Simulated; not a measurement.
# Yb4Ge8Ni4, PBE: a self-consistent calculation at fixed positions

Program: an electronic-structure code (development build), plane waves with its own PAW datasets. The cell is strained, with displaced atoms. It was generated, and needn't be a real material.

## Input

Lengths are in Å, energies in eV and positions fractional. Keys for the starting density, mixing and convergence are left out.

```yaml
crystal:
  lattice:
    - [0.053009, 8.592389, 0.10957]
    - [4.157182, 0.025747, 0.01698]
    - [2.072427, 4.206677, -7.84561]
  atoms:
    - { symbol: Yb, position: [0.297604, 0.303187, 0.384637] }
    - { symbol: Yb, position: [0.702915, 0.716943, 0.593056] }
    - { symbol: Yb, position: [0.759371, 0.499876, 0.980754] }
    - { symbol: Yb, position: [0.27568, 0.512716, 0.980806] }
    - { symbol: Ge, position: [0.654183, 0.317943, 0.411351] }
    - { symbol: Ge, position: [0.970337, 0.326459, 0.368195] }
    - { symbol: Ge, position: [0.36308, 0.741657, 0.598714] }
    - { symbol: Ge, position: [0.058416, 0.68981, 0.614603] }
    - { symbol: Ge, position: [0.057121, 0.093053, 0.840221] }
    - { symbol: Ge, position: [0.921518, 0.947866, 0.133627] }
    - { symbol: Ge, position: [0.418319, 0.914266, 0.170778] }
    - { symbol: Ge, position: [0.568518, 0.065975, 0.846586] }
    - { symbol: Ni, position: [0.399941, 0.170519, 0.725949] }
    - { symbol: Ni, position: [0.881066, 0.12055, 0.713992] }
    - { symbol: Ni, position: [0.607208, 0.849824, 0.292091] }
    - { symbol: Ni, position: [0.120344, 0.848798, 0.30261] }
kpoints:
  mp_grid: { grid: [3, 5, 3], shift: [0.0, 0.0, 0.5] }
magnetization:
  spin_polarized: false
scf:
  occupations: { method: fermi_dirac }
  lower_state_search: "off"
hamiltonian:
  pseudopotentials: { kind: paw }
  xc: pbe
basis:
  ecutwfc: 420
```

## Result

- Free energy: -112906.4903 eV per cell, -7056.6556 eV per atom (its zero depends on the PAW datasets)
- Energy extrapolated to zero smearing: -112906.2093 eV per cell
- Valence electrons: 280
- k-points at the start of the run: 23
- Spin: not polarised

Electrons near each atom are the smooth valence density's integral over a sphere (radii in Å: Yb 1.40, Ge 1.40, Ni 1.38). The spheres may overlap, only waves up to 11 Å⁻¹ are summed, and the values aren't ionic charges.

| Atom | Electrons |
|---|---|
| Yb 1 | 22.22 |
| Yb 2 | 22.23 |
| Yb 3 | 22.03 |
| Yb 4 | 22.00 |
| Ge 5 | 13.13 |
| Ge 6 | 13.07 |
| Ge 7 | 13.10 |
| Ge 8 | 13.08 |
| Ge 9 | 13.12 |
| Ge 10 | 13.01 |
| Ge 11 | 13.30 |
| Ge 12 | 13.33 |
| Ni 13 | 17.94 |
| Ni 14 | 17.89 |
| Ni 15 | 17.87 |
| Ni 16 | 17.92 |

Long-wave Fourier components of the smooth valence density, as the integral over the cell of the density times exp(-iG·r), in electrons:

| h k l | d, Å | Re | Im |
|---|---|---|---|
| 0 0 1 | 7.907 | -18.5 | 4.02 |
| 1 0 0 | 7.630 | -8.07 | 0.02 |
| 1 0 1 | 7.468 | -9.31 | 0.57 |
| 1 0 -1 | 4.545 | 15.8 | 1.03 |
| 1 0 2 | 4.442 | 13.5 | 6.55 |
| 2 0 1 | 4.295 | -28.8 | 18.8 |
| 0 1 0 | 4.028 | 13.5 | 3.19 |
| 0 1 1 | 4.012 | 10.5 | -4.25 |
| 0 0 2 | 3.953 | -14.1 | 15.9 |
| 2 0 0 | 3.815 | -17.1 | 8.07 |
| 1 1 1 | 3.760 | 6.74 | 4.16 |
| 2 0 2 | 3.734 | -18.5 | -5.85 |
| 1 -1 0 | 3.724 | 10.8 | 5.87 |
| 1 1 0 | 3.420 | -8.43 | 0.26 |

This state isn't known to be the ground state. Spin polarisation was switched off, and a magnetic state may lie much lower.
